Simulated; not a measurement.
# Sb4Ga, r2SCAN: a self-consistent calculation at fixed positions

Program: an electronic-structure code (development build), plane waves with its own PAW datasets. The cell is a known structure type with other elements put in, then strained and with its atoms displaced. It was generated, and needn't be a real material.

## Input

Lengths are in Å, energies in eV and positions fractional. Keys for the starting density, mixing and convergence are left out.

```yaml
crystal:
  lattice:
    - [-3.545328, 3.485761, 3.515356]
    - [3.527164, -3.517009, 3.52844]
    - [3.586834, 3.558514, -3.546604]
  atoms:
    - { symbol: Sb, position: [0.358289, 0.373202, 0.382158] }
    - { symbol: Sb, position: [0.674831, 0.007492, 0.991406] }
    - { symbol: Sb, position: [0.000171, 0.996574, 0.666537] }
    - { symbol: Sb, position: [0.0025, 0.662477, 0.011098] }
    - { symbol: Ga, position: [0.031499, 0.000828, 0.020432] }
kpoints:
  mp_grid: { grid: [4, 4, 4], shift: [0.0, 0.5, 0.5] }
magnetization:
  spin_polarized: false
scf:
  occupations: { method: gaussian, width: 0.0412 }
  lower_state_search: "off"
hamiltonian:
  pseudopotentials: { kind: paw }
  xc: r2scan
basis:
  ecutwfc: 500
```

## Result

- Free energy: -29775.6247 eV per cell, -5955.1249 eV per atom (its zero depends on the PAW datasets)
- Energy extrapolated to zero smearing: -29775.6215 eV per cell
- Valence electrons: 73
- k-points at the start of the run: 32
- Spin: not polarised

Electrons near each atom are the smooth valence density's integral over a sphere (radii in Å: Sb 1.40, Ga 1.40). The spheres may overlap, only waves up to 11 Å⁻¹ are summed, and the values aren't ionic charges.

| Atom | Electrons |
|---|---|
| Sb 1 | 13.14 |
| Sb 2 | 13.19 |
| Sb 3 | 13.21 |
| Sb 4 | 13.39 |
| Ga 5 | 14.22 |

Long-wave Fourier components of the smooth valence density, as its integral over the cell times exp(-iG·r), in electrons:

| h k l | d, Å | Re | Im |
|---|---|---|---|
| 0 0 1 | 5.035 | 20.2 | 0.68 |
| 1 0 -1 | 5.018 | 24.2 | 2.24 |
| 0 1 -1 | 5.003 | 22.2 | 0.09 |
| 0 1 0 | 4.992 | 20.4 | 1.28 |
| 1 -1 0 | 4.976 | 22.5 | -1.00 |
| 1 0 0 | 4.959 | 21.9 | -1.05 |
| 1 -1 -1 | 3.557 | -12.5 | -3.04 |
| 1 -1 1 | 3.522 | -13.3 | -1.47 |
| 1 1 -1 | 3.522 | -9.93 | -0.08 |
| 1 0 -2 | 2.915 | 3.08 | 21.9 |
| 0 1 -2 | 2.903 | 0.67 | 20.3 |
| 1 1 -2 | 2.899 | 4.88 | 24.4 |
| 0 1 1 | 2.897 | 9.40 | 22.3 |
| 2 -1 -1 | 2.884 | 3.20 | -21.9 |

This state isn't known to be the ground state.
